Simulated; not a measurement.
# Ir2Cr6, a composed functional: a self-consistent calculation at fixed positions

Program: an electronic-structure code (development build), plane waves with its own PAW datasets. The cell matches entry 1524369 of the Crystallography Open Database, at 1.026 times its volume per atom.

## Input

Lengths are in Å, energies in eV and positions fractional. Keys for the starting density, mixing and convergence are left out.

```yaml
crystal:
  lattice:
    - [4.724415, 0.0, 0.0]
    - [0.0, 4.724415, 0.0]
    - [0.0, 0.0, 4.724415]
  atoms:
    - { symbol: Ir, position: [0.0, 0.0, 0.0] }
    - { symbol: Ir, position: [0.5, 0.5, 0.5] }
    - { symbol: Cr, position: [0.25, 0.0, 0.5] }
    - { symbol: Cr, position: [0.5, 0.75, 0.0] }
    - { symbol: Cr, position: [0.75, 0.0, 0.5] }
    - { symbol: Cr, position: [0.5, 0.25, 0.0] }
    - { symbol: Cr, position: [0.0, 0.5, 0.75] }
    - { symbol: Cr, position: [0.0, 0.5, 0.25] }
kpoints:
  mp_grid: { grid: [4, 4, 4], shift: [0.0, 0.0, 0.0] }
magnetization:
  spin_polarized: false
scf:
  occupations: { method: cold, width: 0.0418 }
  lower_state_search: "off"
hamiltonian:
  pseudopotentials: { kind: paw }
  xc:
    exchange: { pbe: { weight: 1.0, kappa: 1.216, mu: 0.2249 } }
    correlation: pbe
basis:
  ecutwfc: 420
```

## Result

- Free energy: -44202.5389 eV per cell, -5525.3174 eV per atom (its zero depends on the PAW datasets)
- Energy extrapolated to zero smearing: -44202.5374 eV per cell
- Valence electrons: 118
- k-points at the start of the run: 10
- Spin: not polarised

Electrons near each atom are the smooth valence density's integral over a sphere (radii in Å: Ir 1.40, Cr 1.40). The spheres may overlap, only waves up to 11 Å⁻¹ are summed, and the values aren't ionic charges.

| Atom | Electrons |
|---|---|
| Ir 1 | 16.21 |
| Ir 2 | 16.21 |
| Cr 3 | 13.72 |
| Cr 4 | 13.72 |
| Cr 5 | 13.72 |
| Cr 6 | 13.72 |
| Cr 7 | 13.72 |
| Cr 8 | 13.72 |

Long-wave Fourier components of the smooth valence density, as its integral over the cell times exp(-iG·r), in electrons:

| h k l | d, Å | Re | Im |
|---|---|---|---|
| 0 1 1 | 3.341 | 1.76 | 0.00 |
| 0 1 -1 | 3.341 | 1.76 | 0.00 |
| 1 0 1 | 3.341 | 1.76 | 0.00 |
| 1 0 -1 | 3.341 | 1.76 | 0.00 |
| 1 1 0 | 3.341 | 1.76 | 0.00 |
| 1 -1 0 | 3.341 | 1.76 | 0.00 |
| 0 0 2 | 2.362 | 30.5 | 0.00 |
| 0 2 0 | 2.362 | 30.5 | 0.00 |
| 2 0 0 | 2.362 | 30.5 | 0.00 |
| 0 1 2 | 2.113 | 27.7 | 0.00 |
| 0 1 -2 | 2.113 | 27.7 | 0.00 |
| 0 2 1 | 2.113 | -27.7 | 0.00 |
| 0 2 -1 | 2.113 | -27.7 | 0.00 |
| 1 0 2 | 2.113 | -27.7 | 0.00 |

This state isn't known to be the ground state.
